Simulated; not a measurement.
# O8S2Cd2, PBE: a self-consistent calculation at fixed positions

Program: an electronic-structure code (development build), plane waves with its own PAW datasets. The cell matches entry 8103529 of the Crystallography Open Database, at 1.020 times its volume per atom.

## Input

Lengths are in Å, energies in eV and positions fractional. Keys for the starting density, mixing and convergence are left out.

```yaml
crystal:
  lattice:
    - [4.728831, 0.0, 0.0]
    - [0.0, 4.749868, 0.0]
    - [0.0, 0.0, 6.600555]
  atoms:
    - { symbol: O, position: [0.36, 0.6703, 0.0] }
    - { symbol: O, position: [0.64, 0.1703, 0.5] }
    - { symbol: S, position: [0.6657, 0.7306, 0.0] }
    - { symbol: S, position: [0.3343, 0.2306, 0.5] }
    - { symbol: O, position: [0.7009, 0.0421, 0.0] }
    - { symbol: O, position: [0.2991, 0.5421, 0.5] }
    - { symbol: Cd, position: [0.14161, 0.25, 0.0] }
    - { symbol: Cd, position: [0.85839, 0.75, 0.5] }
    - { symbol: O, position: [0.8052, 0.6013, 0.1798] }
    - { symbol: O, position: [0.8052, 0.6013, 0.8202] }
    - { symbol: O, position: [0.1948, 0.1013, 0.6798] }
    - { symbol: O, position: [0.1948, 0.1013, 0.3202] }
kpoints:
  mp_grid: { grid: [4, 4, 3], shift: [0.0, 0.5, 0.0] }
magnetization:
  spin_polarized: false
scf:
  occupations: { method: methfessel_paxton, width: 0.0134 }
  lower_state_search: "off"
hamiltonian:
  pseudopotentials: { kind: paw }
  xc: pbe
basis:
  ecutwfc: 420
```

## Result

- Free energy: -22848.7196 eV per cell, -1904.0600 eV per atom (its zero depends on the PAW datasets)
- Energy extrapolated to zero smearing: -22848.7196 eV per cell
- Valence electrons: 100
- k-points at the start of the run: 12
- Spin: not polarised

Electrons near each atom are the smooth valence density's integral over a sphere (radii in Å: O 0.95, S 1.32, Cd 1.40). The spheres may overlap, only waves up to 11 Å⁻¹ are summed, and the values aren't ionic charges.

| Atom | Electrons |
|---|---|
| O 1 | 5.94 |
| O 2 | 5.94 |
| S 3 | 10.03 |
| S 4 | 10.03 |
| O 5 | 5.91 |
| O 6 | 5.91 |
| Cd 7 | 18.54 |
| Cd 8 | 18.54 |
| O 9 | 5.93 |
| O 10 | 5.93 |
| O 11 | 5.93 |
| O 12 | 5.93 |

Long-wave Fourier components of the smooth valence density, as its integral over the cell times exp(-iG·r), in electrons:

| h k l | d, Å | Re | Im |
|---|---|---|---|
| 1 0 0 | 4.729 | 14.1 | 0.00 |
| 0 1 1 | 3.855 | -2.82 | -13.0 |
| 0 1 -1 | 3.855 | -2.82 | -13.0 |
| 1 0 1 | 3.844 | 0.00 | -8.36 |
| 1 0 -1 | 3.844 | 0.00 | -8.36 |
| 1 1 0 | 3.351 | -28.6 | -2.64 |
| 1 -1 0 | 3.351 | 28.6 | -2.64 |
| 0 0 2 | 3.300 | 40.3 | 0.00 |
| 1 1 1 | 2.988 | -1.72 | -21.8 |
| 1 1 -1 | 2.988 | -1.72 | -21.8 |
| 1 -1 1 | 2.988 | -1.72 | 21.8 |
| 1 -1 -1 | 2.988 | -1.72 | 21.8 |
| 1 0 2 | 2.706 | 2.47 | 0.00 |
| 1 0 -2 | 2.706 | 2.47 | 0.00 |

This state isn't known to be the ground state.
